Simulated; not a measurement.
# Mn2Cr4S7Pt, r2SCAN: a self-consistent calculation at fixed positions

Program: an electronic-structure code (development build), plane waves with its own PAW datasets. The cell is a crystal's, with a point defect. It was generated, and needn't be a real material.

## Input

Lengths are in Å, energies in eV and positions fractional. Keys for the starting density, mixing and convergence are left out.

```yaml
crystal:
  lattice:
    - [0.022258, 5.034975, 5.034825]
    - [5.15863, -0.050811, 5.107894]
    - [5.083684, 5.033098, 0.024135]
  atoms:
    - { symbol: Mn, position: [0.967061, 0.016447, 0.028215], spin: 4.5 }
    - { symbol: Mn, position: [0.213543, 0.262173, 0.268483], spin: 4.5 }
    - { symbol: Cr, position: [0.625949, 0.607493, 0.669693], spin: 3.0 }
    - { symbol: Cr, position: [0.133353, 0.611944, 0.639742], spin: 3.0 }
    - { symbol: Cr, position: [0.633266, 0.620813, 0.130584], spin: 3.0 }
    - { symbol: Cr, position: [0.607971, 0.123511, 0.614915], spin: 3.0 }
    - { symbol: S, position: [0.396023, 0.378798, 0.425045], spin: 0.0 }
    - { symbol: S, position: [0.419554, 0.822724, 0.858544], spin: 0.0 }
    - { symbol: S, position: [0.397039, 0.410418, 0.833169], spin: 0.0 }
    - { symbol: Pt, position: [0.866745, 0.428937, 0.855878], spin: 0.0 }
    - { symbol: S, position: [0.833526, 0.377376, 0.396138], spin: 0.0 }
    - { symbol: S, position: [0.881677, 0.845625, 0.872417], spin: 0.0 }
    - { symbol: S, position: [0.387473, 0.84313, 0.375279], spin: 0.0 }
    - { symbol: S, position: [0.884967, 0.857458, 0.398216], spin: 0.0 }
kpoints:
  mp_grid: { grid: [3, 3, 3], shift: [0.0, 0.0, 0.0] }
magnetization:
  spin_polarized: true
scf:
  occupations: { method: tetrahedron }
hamiltonian:
  pseudopotentials: { kind: paw }
  xc: r2scan
total_charge: -2
basis:
  ecutwfc: 500
```

## Result

- Free energy: -40205.4680 eV per cell, -2871.8191 eV per atom (its zero depends on the PAW datasets)
- Valence electrons: 148
- k-points at the start of the run: 14
- Spin: collinear
- Total spin moment of the cell: about 3.1 μB

Electrons near each atom are the smooth valence density's integral over a sphere (radii in Å: Mn 1.40, Cr 1.40, S 1.32, Pt 1.40). The spheres may overlap, only waves up to 11 Å⁻¹ are summed, and the values aren't ionic charges. The spin moments are the program's own, from other spheres that don't overlap.

| Atom | Electrons | Spin moment, μB |
|---|---|---|
| Mn 1 | 14.37 | 3.77 |
| Mn 2 | 14.13 | 3.96 |
| Cr 3 | 14.18 | -2.30 |
| Cr 4 | 13.80 | -2.60 |
| Cr 5 | 13.59 | 2.78 |
| Cr 6 | 13.52 | -2.71 |
| S 7 | 5.74 | 0.02 |
| S 8 | 5.67 | 0.03 |
| S 9 | 5.62 | 0.07 |
| Pt 10 | 17.53 | 0.01 |
| S 11 | 5.63 | 0.02 |
| S 12 | 5.52 | 0.02 |
| S 13 | 5.50 | 0.01 |
| S 14 | 5.61 | 0.04 |

Long-wave Fourier components of the smooth valence density, as its integral over the cell times exp(-iG·r), in electrons:

| h k l | d, Å | Re | Im |
|---|---|---|---|
| 0 1 0 | 5.938 | -21.7 | 1.12 |
| 1 1 1 | 5.859 | 0.32 | -18.5 |
| 1 0 0 | 5.825 | 2.27 | 17.3 |
| 0 0 1 | 5.823 | -0.10 | 16.2 |
| 0 1 1 | 5.109 | -6.15 | -11.9 |
| 1 0 1 | 5.059 | 0.81 | 9.47 |
| 1 1 0 | 5.058 | -1.57 | -10.8 |
| 1 2 1 | 3.629 | 15.2 | 2.55 |
| 1 -1 0 | 3.613 | 14.1 | 1.00 |
| 0 1 -1 | 3.594 | 14.0 | 15.4 |
| 1 1 2 | 3.577 | 33.1 | 5.52 |
| 1 0 -1 | 3.561 | 30.5 | 11.5 |
| 2 1 1 | 3.560 | 31.6 | 7.44 |
| 0 2 1 | 3.103 | 23.6 | 26.8 |

This state isn't known to be the ground state.
